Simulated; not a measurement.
# Si4O8, PBE: a self-consistent calculation at fixed positions

Program: an electronic-structure code (development build), plane waves with its own PAW datasets. The cell matches entry 9015087 of the Crystallography Open Database, at 0.993 times its volume per atom.

## Input

Lengths are in Å, energies in eV and positions fractional. Keys for the starting density, mixing and convergence are left out.

```yaml
crystal:
  lattice:
    - [4.937888, 0.0, 0.0]
    - [0.0, 4.937888, 0.0]
    - [0.0, 0.0, 6.908814]
  atoms:
    - { symbol: Si, position: [0.3027, 0.3027, 0.0] }
    - { symbol: Si, position: [0.1973, 0.8027, 0.25] }
    - { symbol: Si, position: [0.6973, 0.6973, 0.5] }
    - { symbol: Si, position: [0.8027, 0.1973, 0.75] }
    - { symbol: O, position: [0.2388, 0.1086, 0.1817] }
    - { symbol: O, position: [0.3914, 0.7388, 0.4317] }
    - { symbol: O, position: [0.7612, 0.8914, 0.6817] }
    - { symbol: O, position: [0.6086, 0.2612, 0.9317] }
    - { symbol: O, position: [0.7388, 0.3914, 0.5683] }
    - { symbol: O, position: [0.8914, 0.7612, 0.3183] }
    - { symbol: O, position: [0.2612, 0.6086, 0.0683] }
    - { symbol: O, position: [0.1086, 0.2388, 0.8183] }
kpoints:
  mp_grid: { grid: [4, 4, 3], shift: [0.5, 0.5, 0.5] }
magnetization:
  spin_polarized: false
scf:
  occupations: { method: fermi_dirac }
  lower_state_search: "off"
hamiltonian:
  pseudopotentials: { kind: paw }
  xc: pbe
basis:
  ecutwfc: 420
```

## Result

- Free energy: -7096.1621 eV per cell, -591.3468 eV per atom (its zero depends on the PAW datasets)
- Energy extrapolated to zero smearing: -7096.1621 eV per cell
- Valence electrons: 64
- k-points at the start of the run: 6
- Spin: not polarised

Electrons near each atom are the smooth valence density's integral over a sphere (radii in Å: Si 1.40, O 0.95). The spheres may overlap, only waves up to 11 Å⁻¹ are summed, and the values aren't ionic charges.

| Atom | Electrons |
|---|---|
| Si 1 | 7.59 |
| Si 2 | 7.59 |
| Si 3 | 7.59 |
| Si 4 | 7.59 |
| O 5 | 6.01 |
| O 6 | 6.01 |
| O 7 | 6.01 |
| O 8 | 6.01 |
| O 9 | 6.01 |
| O 10 | 6.01 |
| O 11 | 6.01 |
| O 12 | 6.01 |

Long-wave Fourier components of the smooth valence density, as its integral over the cell times exp(-iG·r), in electrons:

| h k l | d, Å | Re | Im |
|---|---|---|---|
| 0 1 1 | 4.017 | 13.6 | -13.6 |
| 0 1 -1 | 4.017 | -13.6 | -13.6 |
| 1 0 1 | 4.017 | -13.6 | -13.6 |
| 1 0 -1 | 4.017 | 13.6 | -13.6 |
| 1 1 0 | 3.492 | 2.64 | 0.00 |
| 1 -1 0 | 3.492 | 2.64 | 0.00 |
| 1 1 1 | 3.116 | 0.00 | 7.15 |
| 1 1 -1 | 3.116 | 0.00 | 7.15 |
| 1 -1 1 | 3.116 | -7.15 | 0.00 |
| 1 -1 -1 | 3.116 | 7.15 | 0.00 |
| 0 1 2 | 2.830 | -10.7 | 0.00 |
| 0 1 -2 | 2.830 | -10.7 | 0.00 |
| 1 0 2 | 2.830 | -10.7 | 0.00 |
| 1 0 -2 | 2.830 | -10.7 | 0.00 |

This state isn't known to be the ground state.
